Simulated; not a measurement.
# SbO6LaBa2, PBE: a self-consistent calculation at fixed positions

Program: an electronic-structure code (development build), plane waves with its own PAW datasets. The cell is a known structure type with other elements put in, then strained and with its atoms displaced. It was generated, and needn't be a real material.

## Input

Lengths are in Å, energies in eV and positions fractional. Keys for the starting density, mixing and convergence are left out.

```yaml
crystal:
  lattice:
    - [0.031131, 4.22831, 4.28259]
    - [4.202813, -0.0424, 4.35612]
    - [4.141135, 4.240163, 0.019278]
  atoms:
    - { symbol: Sb, position: [0.005849, 0.992154, 0.00258] }
    - { symbol: O, position: [0.769387, 0.237725, 0.237455] }
    - { symbol: O, position: [0.255178, 0.772044, 0.217862] }
    - { symbol: O, position: [0.240663, 0.754575, 0.763601] }
    - { symbol: O, position: [0.759045, 0.231208, 0.770627] }
    - { symbol: O, position: [0.218272, 0.248182, 0.754441] }
    - { symbol: O, position: [0.747457, 0.764044, 0.246286] }
    - { symbol: La, position: [0.50362, 0.503588, 0.500266] }
    - { symbol: Ba, position: [0.246428, 0.239787, 0.265983] }
    - { symbol: Ba, position: [0.745638, 0.747874, 0.751388] }
kpoints:
  mp_grid: { grid: [4, 4, 4], shift: [0.0, 0.5, 0.5] }
magnetization:
  spin_polarized: false
scf:
  occupations: { method: fermi_dirac }
  lower_state_search: "off"
hamiltonian:
  pseudopotentials: { kind: paw }
  xc: pbe
basis:
  ecutwfc: 420
```

## Result

- Free energy: -28048.1823 eV per cell, -2804.8182 eV per atom (its zero depends on the PAW datasets)
- Energy extrapolated to zero smearing: -28048.1823 eV per cell
- Valence electrons: 82
- k-points at the start of the run: 32
- Spin: not polarised

Electrons near each atom are the smooth valence density's integral over a sphere (radii in Å: Sb 1.40, O 0.95, La 1.40, Ba 1.40). The spheres may overlap, only waves up to 11 Å⁻¹ are summed, and the values aren't ionic charges.

| Atom | Electrons |
|---|---|
| Sb 1 | 13.84 |
| O 2 | 5.74 |
| O 3 | 5.74 |
| O 4 | 5.77 |
| O 5 | 5.71 |
| O 6 | 5.71 |
| O 7 | 5.71 |
| La 8 | 8.76 |
| Ba 9 | 7.36 |
| Ba 10 | 7.36 |

Long-wave Fourier components of the smooth valence density, as its integral over the cell times exp(-iG·r), in electrons:

| h k l | d, Å | Re | Im |
|---|---|---|---|
| 0 1 0 | 4.963 | 7.25 | 0.67 |
| 1 1 1 | 4.898 | 7.00 | 0.35 |
| 0 0 1 | 4.867 | 6.81 | -0.06 |
| 1 0 0 | 4.851 | 6.47 | -0.18 |
| 1 1 0 | 4.309 | 17.0 | -2.28 |
| 1 0 1 | 4.255 | 17.0 | 0.44 |
| 0 1 1 | 4.156 | 16.9 | 0.00 |
| 0 1 -1 | 3.047 | 11.2 | 2.15 |
| 1 2 1 | 3.024 | 10.8 | -0.20 |
| 2 1 1 | 3.009 | 10.9 | -1.77 |
| 1 -1 0 | 2.983 | 10.5 | 1.30 |
| 1 1 2 | 2.963 | 10.5 | -0.12 |
| 1 0 -1 | 2.959 | 10.4 | -1.19 |
| 1 2 0 | 2.613 | 4.90 | 0.52 |

This state isn't known to be the ground state.
